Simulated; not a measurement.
# Sn2P4Zn2, r2SCAN: a self-consistent calculation at fixed positions

Program: an electronic-structure code (development build), plane waves with its own PAW datasets. The cell is a known structure type with other elements put in, at an estimated volume. It was generated, and needn't be a real material.

## Input

Lengths are in Å, energies in eV and positions fractional. Keys for the starting density, mixing and convergence are left out.

```yaml
crystal:
  lattice:
    - [0.0, 5.739808, 0.0]
    - [5.739808, 0.0, 0.0]
    - [2.869904, 2.869904, -5.739808]
  atoms:
    - { symbol: Sn, position: [0.5, 0.5, 0.0] }
    - { symbol: Sn, position: [0.25, 0.75, 0.5] }
    - { symbol: P, position: [0.375, 0.362, 0.75] }
    - { symbol: P, position: [0.638, 0.125, 0.25] }
    - { symbol: P, position: [0.875, 0.888, 0.75] }
    - { symbol: P, position: [0.112, 0.625, 0.25] }
    - { symbol: Zn, position: [0.0, 0.0, 0.0] }
    - { symbol: Zn, position: [0.75, 0.25, 0.5] }
kpoints:
  mp_grid: { grid: [4, 4, 3], shift: [0.0, 0.0, 0.0] }
magnetization:
  spin_polarized: false
scf:
  occupations: { method: fermi_dirac }
  lower_state_search: "off"
hamiltonian:
  pseudopotentials: { kind: paw }
  xc: r2scan
basis:
  ecutwfc: 500
```

## Result

- Free energy: -21767.3542 eV per cell, -2720.9193 eV per atom (its zero depends on the PAW datasets)
- Energy extrapolated to zero smearing: -21767.3539 eV per cell
- Valence electrons: 72
- k-points at the start of the run: 17
- Spin: not polarised

Electrons near each atom are the smooth valence density's integral over a sphere (radii in Å: Sn 1.40, P 1.39, Zn 1.40). The spheres may overlap, only waves up to 11 Å⁻¹ are summed, and the values aren't ionic charges.

| Atom | Electrons |
|---|---|
| Sn 1 | 12.33 |
| Sn 2 | 12.33 |
| P 3 | 4.55 |
| P 4 | 4.55 |
| P 5 | 4.55 |
| P 6 | 4.55 |
| Zn 7 | 11.32 |
| Zn 8 | 11.32 |

Long-wave Fourier components of the smooth valence density, as its integral over the cell times exp(-iG·r), in electrons:

| h k l | d, Å | Re | Im |
|---|---|---|---|
| 0 1 0 | 5.134 | -0.37 | 0.37 |
| 0 1 1 | 5.134 | -0.37 | -0.37 |
| 1 0 0 | 5.134 | -0.37 | -0.37 |
| 1 0 1 | 5.134 | -0.37 | 0.37 |
| 1 1 0 | 3.314 | 35.3 | 8.80 |
| 1 1 2 | 3.314 | 35.3 | -8.79 |
| 1 -1 1 | 3.314 | 35.3 | 8.80 |
| 1 -1 -1 | 3.314 | 35.3 | -8.80 |
| 0 0 2 | 2.870 | 25.7 | 0.00 |
| 0 2 1 | 2.870 | 25.7 | 0.00 |
| 2 0 1 | 2.870 | 25.7 | 0.00 |
| 1 2 1 | 2.505 | 0.39 | 0.71 |
| 1 2 2 | 2.505 | 0.39 | -0.71 |
| 1 -2 0 | 2.505 | 0.71 | -0.39 |

This state isn't known to be the ground state.
